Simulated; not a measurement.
# LiIn, a composed functional: a self-consistent calculation at fixed positions

Program: an electronic-structure code (development build), plane waves with its own PAW datasets. The cell is a known structure type with other elements put in, then strained and with its atoms displaced. It was generated, and needn't be a real material.

## Input

Lengths are in Å, energies in eV and positions fractional. Keys for the starting density, mixing and convergence are left out.

```yaml
crystal:
  lattice:
    - [0.054695, 2.693874, 2.613566]
    - [2.534055, 0.109933, 2.558328]
    - [2.624874, 2.729456, 0.019113]
  atoms:
    - { symbol: Li, position: [0.971436, 0.946092, 0.035569] }
    - { symbol: In, position: [0.431854, 0.53516, 0.499146] }
kpoints:
  mp_grid: { grid: [6, 6, 6], shift: [0.0, 0.5, 0.0] }
magnetization:
  spin_polarized: false
scf:
  occupations: { method: fermi_dirac, width: 0.0417 }
  lower_state_search: "off"
hamiltonian:
  pseudopotentials: { kind: paw }
  xc: { exchange: r2scan, correlation: pbe }
basis:
  ecutwfc: 500
```

## Result

- Free energy: -5816.1091 eV per cell, -2908.0546 eV per atom (its zero depends on the PAW datasets)
- Energy extrapolated to zero smearing: -5816.1080 eV per cell
- Valence electrons: 16
- k-points at the start of the run: 108
- Spin: not polarised

Electrons near each atom are the smooth valence density's integral over a sphere (radii in Å: Li 1.40, In 1.40). The spheres may overlap, only waves up to 11 Å⁻¹ are summed, and the values aren't ionic charges.

| Atom | Electrons |
|---|---|
| Li 1 | 3.14 |
| In 2 | 11.52 |

Long-wave Fourier components of the smooth valence density, as its integral over the cell times exp(-iG·r), in electrons:

| h k l | d, Å | Re | Im |
|---|---|---|---|
| 1 1 1 | 3.063 | -5.71 | -1.07 |
| 0 0 1 | 3.036 | -5.81 | -0.46 |
| 1 0 0 | 2.981 | -5.02 | -2.79 |
| 0 1 0 | 2.897 | -5.44 | 2.22 |
| 1 0 1 | 2.653 | 7.75 | 2.74 |
| 1 1 0 | 2.575 | 7.76 | 2.14 |
| 0 1 1 | 2.549 | 7.86 | -1.18 |
| 1 1 2 | 1.892 | 5.70 | 1.05 |
| 2 1 1 | 1.875 | 4.73 | 3.23 |
| 1 0 -1 | 1.826 | 5.07 | 2.25 |
| 0 1 -1 | 1.822 | 5.22 | -0.17 |
| 1 2 1 | 1.798 | 5.17 | 0.79 |
| 1 -1 0 | 1.788 | 4.57 | 2.20 |
| 2 1 2 | 1.626 | -1.42 | -1.69 |

This state isn't known to be the ground state.
